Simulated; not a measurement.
# Nb2Ru2, a composed functional: a self-consistent calculation at fixed positions

Program: an electronic-structure code (development build), plane waves with its own PAW datasets. The cell is strained, with displaced atoms. It was generated, and needn't be a real material.

## Input

Lengths are in Å, energies in eV and positions fractional. Keys for the starting density, mixing and convergence are left out.

```yaml
crystal:
  lattice:
    - [6.013128, 0.004082, 0.001545]
    - [0.002041, 3.00083, 0.00388]
    - [0.000871, 0.004372, 3.390352]
  atoms:
    - { symbol: Nb, position: [0.003024, 0.987481, 0.005666], spin: 1.0 }
    - { symbol: Nb, position: [0.498972, 0.998115, 0.993105], spin: -1.0 }
    - { symbol: Ru, position: [0.245978, 0.494557, 0.498864], spin: 2.0 }
    - { symbol: Ru, position: [0.748941, 0.498221, 0.502138], spin: -2.0 }
kpoints:
  mp_grid: { grid: [2, 4, 3], shift: [0, 0, 0] }
magnetization:
  spin_polarized: true
scf:
  occupations: { method: gaussian, width: 0.075 }
hamiltonian:
  pseudopotentials: { kind: paw }
  xc:
    exchange: pbe
    correlation: pbe
    exx: { coeff: 0.141, omega: 0.21 }
basis:
  ecutwfc: 420
```

## Result

The hybrid ran on the mesh above. Its free energy and density were then corrected to a 3×6×5 mesh, by adding the change that a PBE run showed between the two meshes.

- Free energy: -20866.8904 eV per cell, -5216.7226 eV per atom (its zero depends on the PAW datasets)
- Valence electrons: 58
- k-points at the start of the run: 14
- Spin: collinear
- Total spin moment of the cell: about -1.1 μB

Electrons near each atom are the smooth valence density's integral over a sphere (radii in Å: Nb 1.40, Ru 1.40). The spheres may overlap, only waves up to 11 Å⁻¹ are summed, and the values aren't ionic charges. The spin moments are the program's own, from other spheres that don't overlap.

| Atom | Electrons | Spin moment, μB |
|---|---|---|
| Nb 1 | 11.54 | -0.11 |
| Nb 2 | 11.52 | -0.10 |
| Ru 3 | 15.47 | -0.18 |
| Ru 4 | 15.43 | -0.19 |

Long-wave Fourier components of the smooth valence density, as its integral over the cell times exp(-iG·r), in electrons:

| h k l | d, Å | Re | Im |
|---|---|---|---|
| 1 0 0 | 6.013 | 0.26 | -0.27 |
| 0 0 1 | 3.390 | -6.11 | 0.13 |
| 2 0 0 | 3.007 | -5.85 | -0.80 |
| 0 1 0 | 3.001 | -5.87 | 0.18 |
| 1 0 1 | 2.954 | -0.37 | -0.70 |
| 1 0 -1 | 2.953 | 0.03 | 0.35 |
| 1 1 0 | 2.687 | -0.37 | 0.23 |
| 1 -1 0 | 2.684 | 0.01 | -0.54 |
| 2 0 1 | 2.250 | 22.8 | 0.32 |
| 0 1 1 | 2.250 | 22.8 | 0.71 |
| 2 0 -1 | 2.249 | 22.8 | 0.33 |
| 0 1 -1 | 2.244 | 22.7 | 0.73 |
| 2 1 0 | 2.125 | 20.8 | 0.96 |
| 2 -1 0 | 2.123 | 20.8 | -0.35 |

This state isn't known to be the ground state.
